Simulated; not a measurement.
# K2Sb2Al2O7, r2SCAN: a self-consistent calculation at fixed positions

Program: an electronic-structure code (development build), plane waves with its own PAW datasets. The cell is strained, with displaced atoms. It was generated, and needn't be a real material.

## Input

Lengths are in Å, energies in eV and positions fractional. Keys for the starting density, mixing and convergence are left out.

```yaml
crystal:
  lattice:
    - [5.56613, 0.244987, 0.061128]
    - [-2.5709, 4.881114, 0.063984]
    - [0.08731, 0.155936, 7.930324]
  atoms:
    - { symbol: K, position: [0.344677, 0.661291, 0.593172] }
    - { symbol: K, position: [0.678056, 0.349046, 0.409092] }
    - { symbol: Sb, position: [0.341203, 0.676915, 0.15304] }
    - { symbol: Sb, position: [0.661881, 0.342369, 0.849378] }
    - { symbol: Al, position: [0.998995, 0.008679, 0.223871] }
    - { symbol: Al, position: [0.997498, 0.987972, 0.801241] }
    - { symbol: O, position: [0.164861, 0.826936, 0.297984] }
    - { symbol: O, position: [0.188612, 0.332984, 0.293765] }
    - { symbol: O, position: [0.657651, 0.823874, 0.284656] }
    - { symbol: O, position: [0.830862, 0.166066, 0.712425] }
    - { symbol: O, position: [0.373405, 0.180763, 0.714789] }
    - { symbol: O, position: [0.827869, 0.664591, 0.715994] }
    - { symbol: O, position: [0.010319, 0.999083, 0.014624] }
kpoints:
  mp_grid: { grid: [4, 4, 3], shift: [0.0, 0.5, 0.5] }
magnetization:
  spin_polarized: false
scf:
  occupations: { method: fermi_dirac, width: 0.1057 }
  lower_state_search: "off"
hamiltonian:
  pseudopotentials: { kind: paw }
  xc: r2scan
basis:
  ecutwfc: 500
```

## Result

- Free energy: -21155.3185 eV per cell, -1627.3322 eV per atom (its zero depends on the PAW datasets)
- Energy extrapolated to zero smearing: -21155.3185 eV per cell
- Valence electrons: 96
- k-points at the start of the run: 24
- Spin: not polarised

Electrons near each atom are the smooth valence density's integral over a sphere (radii in Å: K 1.40, Sb 1.40, Al 1.40, O 0.95). The spheres may overlap, only waves up to 11 Å⁻¹ are summed, and the values aren't ionic charges.

| Atom | Electrons |
|---|---|
| K 1 | 7.84 |
| K 2 | 7.84 |
| Sb 3 | 13.51 |
| Sb 4 | 13.81 |
| Al 5 | 4.81 |
| Al 6 | 4.05 |
| O 7 | 5.86 |
| O 8 | 5.79 |
| O 9 | 5.83 |
| O 10 | 5.82 |
| O 11 | 5.81 |
| O 12 | 5.84 |
| O 13 | 5.91 |

Long-wave Fourier components of the smooth valence density, as the integral over the cell of the density times exp(-iG·r), in electrons:

| h k l | d, Å | Re | Im |
|---|---|---|---|
| 0 0 1 | 7.925 | 0.62 | -0.48 |
| 1 0 0 | 5.036 | -7.71 | 0.81 |
| 0 1 0 | 4.987 | -6.27 | 0.98 |
| 1 -1 0 | 4.682 | -3.26 | -1.42 |
| 1 0 1 | 4.323 | -15.9 | -1.26 |
| 0 1 1 | 4.293 | 23.6 | -1.15 |
| 1 0 -1 | 4.182 | 22.6 | 1.11 |
| 0 1 -1 | 4.152 | -14.3 | 1.40 |
| 1 -1 -1 | 4.033 | -14.4 | -0.02 |
| 1 -1 1 | 4.029 | 21.8 | -1.51 |
| 0 0 2 | 3.962 | -25.7 | 0.44 |
| 1 0 2 | 3.171 | -15.5 | -0.16 |
| 0 1 2 | 3.160 | 19.7 | -2.36 |
| 1 0 -2 | 3.060 | 20.0 | -1.37 |

This state isn't known to be the ground state.
